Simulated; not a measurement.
# As2Si2La2, PBE: a self-consistent calculation at fixed positions

Program: an electronic-structure code (development build), plane waves with its own PAW datasets. The cell is a known structure type with other elements put in, then strained and with its atoms displaced. It was generated, and needn't be a real material.

## Input

Lengths are in Å, energies in eV and positions fractional. Keys for the starting density, mixing and convergence are left out.

```yaml
crystal:
  lattice:
    - [3.633826, -0.054996, 0.068471]
    - [-0.054996, 3.748403, -0.10982]
    - [0.15494, -0.248508, 9.063247]
  atoms:
    - { symbol: As, position: [0.197269, 0.258263, 0.621335] }
    - { symbol: As, position: [0.843662, 0.736722, 0.381731] }
    - { symbol: Si, position: [0.731303, 0.268449, 0.018765] }
    - { symbol: Si, position: [0.2921, 0.730887, 0.985543] }
    - { symbol: La, position: [0.313432, 0.298664, 0.265437] }
    - { symbol: La, position: [0.676708, 0.709055, 0.730286] }
kpoints:
  mp_grid: { grid: [5, 5, 2], shift: [0.0, 0.0, 0.0] }
magnetization:
  spin_polarized: false
scf:
  occupations: { method: fermi_dirac }
  lower_state_search: "off"
hamiltonian:
  pseudopotentials: { kind: paw }
  xc: pbe
basis:
  ecutwfc: 420
```

## Result

- Free energy: -23483.9609 eV per cell, -3913.9935 eV per atom (its zero depends on the PAW datasets)
- Energy extrapolated to zero smearing: -23483.8809 eV per cell
- Valence electrons: 60
- k-points at the start of the run: 26
- Spin: not polarised

Electrons near each atom are the smooth valence density's integral over a sphere (radii in Å: As 1.40, Si 1.40, La 1.40). The spheres may overlap, only waves up to 11 Å⁻¹ are summed, and the values aren't ionic charges.

| Atom | Electrons |
|---|---|
| As 1 | 14.28 |
| As 2 | 14.26 |
| Si 3 | 3.41 |
| Si 4 | 3.42 |
| La 5 | 8.61 |
| La 6 | 8.59 |

Long-wave Fourier components of the smooth valence density, as its integral over the cell times exp(-iG·r), in electrons:

| h k l | d, Å | Re | Im |
|---|---|---|---|
| 0 0 1 | 9.048 | -16.0 | 0.08 |
| 0 0 2 | 4.524 | -7.25 | -0.53 |
| 0 1 0 | 3.743 | -5.17 | 0.05 |
| 1 0 0 | 3.631 | 4.78 | -1.40 |
| 0 1 -1 | 3.529 | -3.85 | -0.74 |
| 1 0 1 | 3.411 | -2.46 | -1.24 |
| 0 1 1 | 3.392 | 6.17 | 0.22 |
| 1 0 -1 | 3.330 | -11.8 | 2.62 |
| 0 0 3 | 3.016 | 17.6 | -0.34 |
| 0 1 -2 | 2.966 | 20.6 | 0.68 |
| 1 0 2 | 2.881 | -12.3 | 2.78 |
| 0 1 2 | 2.808 | -16.5 | 0.09 |
| 1 0 -2 | 2.785 | 18.1 | -1.89 |
| 1 -1 0 | 2.644 | 20.6 | -1.85 |

This state isn't known to be the ground state.
